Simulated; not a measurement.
# Au6Ga2Sr2, a composed functional: a self-consistent calculation at fixed positions

Program: an electronic-structure code (development build), plane waves with its own PAW datasets. The cell is a known structure type with other elements put in, at an estimated volume, with no exact symmetry. It was generated, and needn't be a real material.

## Input

Lengths are in Å, energies in eV and positions fractional. Keys for the starting density, mixing and convergence are left out.

```yaml
crystal:
  lattice:
    - [6.3607945, 0.1882124, -0.01411395]
    - [0.1882124, 6.35046281, -0.21089291]
    - [-0.01235987, -0.18468416, 5.60737561]
  atoms:
    - { symbol: Au, position: [0.983623, 0.501147, 0.496766] }
    - { symbol: Au, position: [0.967241, 0.017035, 0.513669] }
    - { symbol: Au, position: [0.501321, 0.03698, 0.492192] }
    - { symbol: Au, position: [0.477397, 0.519061, 0.474069] }
    - { symbol: Au, position: [0.252896, 0.256383, 0.833712] }
    - { symbol: Au, position: [0.736456, 0.729418, 0.174106] }
    - { symbol: Ga, position: [0.239378, 0.223714, 0.271145] }
    - { symbol: Ga, position: [0.710574, 0.785813, 0.738764] }
    - { symbol: Sr, position: [0.267064, 0.728169, 0.000247] }
    - { symbol: Sr, position: [0.771566, 0.256496, 0.986084] }
kpoints:
  mp_grid: { grid: [3, 3, 3], shift: [0.0, 0.0, 0.0] }
magnetization:
  spin_polarized: false
scf:
  occupations: { method: tetrahedron }
  lower_state_search: "off"
hamiltonian:
  pseudopotentials: { kind: paw }
  xc: { exchange: b88, correlation: pbe }
basis:
  ecutwfc: 420
```

## Result

- Free energy: -93848.4369 eV per cell, -9384.8437 eV per atom (its zero depends on the PAW datasets)
- Valence electrons: 160
- k-points at the start of the run: 14
- Spin: not polarised

Electrons near each atom are the smooth valence density's integral over a sphere (radii in Å: Au 1.40, Ga 1.40, Sr 1.40). The spheres may overlap, only waves up to 11 Å⁻¹ are summed, and the values aren't ionic charges.

| Atom | Electrons |
|---|---|
| Au 1 | 17.82 |
| Au 2 | 17.83 |
| Au 3 | 17.96 |
| Au 4 | 17.82 |
| Au 5 | 17.92 |
| Au 6 | 17.91 |
| Ga 7 | 12.34 |
| Ga 8 | 12.22 |
| Sr 9 | 8.02 |
| Sr 10 | 8.02 |

Long-wave Fourier components of the smooth valence density, as its integral over the cell times exp(-iG·r), in electrons:

| h k l | d, Å | Re | Im |
|---|---|---|---|
| 1 0 0 | 6.352 | -3.90 | 2.52 |
| 0 1 0 | 6.332 | -0.18 | -3.91 |
| 0 0 1 | 5.598 | -36.7 | -2.06 |
| 1 1 0 | 4.623 | -37.9 | -2.10 |
| 1 -1 0 | 4.358 | 36.5 | 9.23 |
| 0 1 -1 | 4.338 | -8.54 | -2.03 |
| 1 0 -1 | 4.203 | -4.29 | -4.30 |
| 1 0 1 | 4.197 | 3.51 | -0.86 |
| 0 1 1 | 4.063 | 3.22 | 7.93 |
| 1 1 -1 | 3.654 | 5.06 | -5.12 |
| 1 -1 1 | 3.515 | -5.05 | -3.31 |
| 1 1 1 | 3.482 | -5.33 | -4.76 |
| 1 -1 -1 | 3.367 | 7.40 | 0.30 |
| 2 0 0 | 3.176 | -3.99 | 5.74 |

This state isn't known to be the ground state.
